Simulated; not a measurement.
# B2, PBE: a self-consistent calculation at fixed positions

Program: an electronic-structure code (development build), plane waves with its own PAW datasets. The system is an isolated atom, molecule or cluster in a periodic box.

## Input

Lengths are in Å, energies in eV and positions fractional. Keys for the starting density, mixing and convergence are left out.

```yaml
crystal:
  lattice:
    - [8.52045, 0.0, 0.0]
    - [0.0, 8.305333, 0.0]
    - [0.0, 0.0, 8.271309]
  atoms:
    - { symbol: B, position: [0.556005, 0.609468, 0.5742] }
    - { symbol: B, position: [0.664856, 0.622225, 0.372101] }
kpoints:
  mp_grid: { grid: [1, 1, 1], shift: [0.0, 0.0, 0.0] }
magnetization:
  spin_polarized: false
scf:
  occupations: { method: fermi_dirac }
  lower_state_search: "off"
hamiltonian:
  pseudopotentials: { kind: paw }
  xc: pbe
basis:
  ecutwfc: 420
```

## Result

- Free energy: -301.7991 eV per cell, -150.8995 eV per atom (its zero depends on the PAW datasets)
- Energy extrapolated to zero smearing: -301.6081 eV per cell
- Valence electrons: 6
- k-points at the start of the run: 1
- Spin: not polarised

Electrons near each atom are the smooth valence density's integral over a sphere (radii in Å: B 1.15). The spheres may overlap, only waves up to 11 Å⁻¹ are summed, and the values aren't ionic charges.

| Atom | Electrons |
|---|---|
| B 1 | 2.08 |
| B 2 | 2.08 |

Long-wave Fourier components of the smooth valence density, as its integral over the cell times exp(-iG·r), in electrons:

| h k l | d, Å | Re | Im |
|---|---|---|---|
| 1 0 0 | 8.520 | -3.83 | 3.19 |
| 0 1 0 | 8.305 | -3.94 | 3.51 |
| 0 0 1 | 8.271 | -4.12 | -0.70 |
| 1 1 0 | 5.947 | 0.64 | -4.28 |
| 1 -1 0 | 5.947 | 4.46 | 0.15 |
| 1 0 1 | 5.935 | 3.87 | -2.24 |
| 1 0 -1 | 5.935 | 1.64 | -1.92 |
| 0 1 1 | 5.861 | 3.23 | -2.02 |
| 0 1 -1 | 5.861 | 2.23 | -2.79 |
| 1 1 1 | 4.829 | -1.26 | 3.82 |
| 1 1 -1 | 4.829 | 0.04 | 2.10 |
| 1 -1 1 | 4.829 | -3.84 | -0.79 |
| 1 -1 -1 | 4.829 | -2.36 | 0.32 |
| 2 0 0 | 4.260 | 0.52 | -2.83 |

This state isn't known to be the ground state.
